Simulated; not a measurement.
# Ni4Si2O8, PBE +U: a self-consistent calculation at fixed positions

Program: an electronic-structure code (development build), plane waves with its own PAW datasets. The cell matches entry 1529933 of the Crystallography Open Database, at 0.962 times its volume per atom.

## Input

Lengths are in Å, energies in eV and positions fractional. Keys for the starting density, mixing and convergence are left out.

```yaml
crystal:
  lattice:
    - [0.0, 3.94034501, 3.94034501]
    - [3.94034501, 0.0, 3.94034501]
    - [3.94034501, 3.94034501, 0.0]
  atoms:
    - { symbol: Ni, position: [0.5, 0.5, 0.5] }
    - { symbol: Ni, position: [0.0, 0.5, 0.5] }
    - { symbol: Ni, position: [0.5, 0.5, 0.0] }
    - { symbol: Ni, position: [0.5, 0.0, 0.5] }
    - { symbol: Si, position: [0.125, 0.125, 0.125] }
    - { symbol: Si, position: [0.875, 0.875, 0.875] }
    - { symbol: O, position: [0.2434, 0.2434, 0.2434] }
    - { symbol: O, position: [0.2302, 0.7566, 0.7566] }
    - { symbol: O, position: [0.2434, 0.2434, 0.7698] }
    - { symbol: O, position: [0.7566, 0.2302, 0.7566] }
    - { symbol: O, position: [0.7698, 0.2434, 0.2434] }
    - { symbol: O, position: [0.7566, 0.7566, 0.7566] }
    - { symbol: O, position: [0.2434, 0.7698, 0.2434] }
    - { symbol: O, position: [0.7566, 0.7566, 0.2302] }
kpoints:
  mp_grid: { grid: [4, 4, 4], shift: [0.0, 0.0, 0.0] }
magnetization:
  spin_polarized: true
scf:
  occupations: { method: fermi_dirac, width: 0.0956 }
hamiltonian:
  pseudopotentials: { kind: paw }
  xc: pbe
  hubbard:
    projectors: all-electron-ortho-atomic
    sites: [{ species: Ni, l: d, u_eff: 5.4 }]
basis:
  ecutwfc: 420
```

## Result

- Free energy: -29166.6210 eV per cell, -2083.3301 eV per atom (its zero depends on the PAW datasets)
- Energy extrapolated to zero smearing: -29166.6210 eV per cell
- Valence electrons: 128
- k-points at the start of the run: 36 (the crystal's symmetry wasn't imposed)
- Spin: collinear
- Total spin moment of the cell: about 8.0 μB

Electrons near each atom are the smooth valence density's integral over a sphere (radii in Å: Ni 1.38, Si 1.40, O 0.95). The spheres may overlap, only waves up to 11 Å⁻¹ are summed, and the values aren't ionic charges. The spin moments are the program's own, from other spheres that don't overlap.

| Atom | Electrons | Spin moment, μB |
|---|---|---|
| Ni 1 | 17.93 | 1.67 |
| Ni 2 | 17.93 | 1.67 |
| Ni 3 | 17.93 | 1.67 |
| Ni 4 | 17.93 | 1.67 |
| Si 5 | 7.50 | 0.01 |
| Si 6 | 7.50 | 0.01 |
| O 7 | 5.92 | 0.11 |
| O 8 | 5.92 | 0.11 |
| O 9 | 5.92 | 0.11 |
| O 10 | 5.92 | 0.11 |
| O 11 | 5.92 | 0.11 |
| O 12 | 5.92 | 0.11 |
| O 13 | 5.92 | 0.11 |
| O 14 | 5.92 | 0.11 |

Long-wave Fourier components of the smooth valence density, as its integral over the cell times exp(-iG·r), in electrons:

| h k l | d, Å | Re | Im |
|---|---|---|---|
| 0 0 1 | 4.550 | -25.5 | 0.00 |
| 0 1 0 | 4.550 | -25.5 | 0.00 |
| 1 0 0 | 4.550 | -25.5 | 0.00 |
| 1 1 1 | 4.550 | 25.5 | 0.00 |
| 0 1 -1 | 2.786 | 1.65 | 0.00 |
| 1 0 -1 | 2.786 | 1.65 | 0.00 |
| 1 1 2 | 2.786 | -1.65 | 0.00 |
| 1 -1 0 | 2.786 | 1.65 | 0.00 |
| 1 2 1 | 2.786 | -1.65 | 0.00 |
| 2 1 1 | 2.786 | -1.65 | 0.00 |
| 0 1 2 | 2.376 | -24.9 | 0.00 |
| 0 2 1 | 2.376 | -24.9 | 0.00 |
| 1 0 2 | 2.376 | -24.9 | 0.00 |
| 1 1 -1 | 2.376 | 24.9 | 0.00 |

This state isn't known to be the ground state.
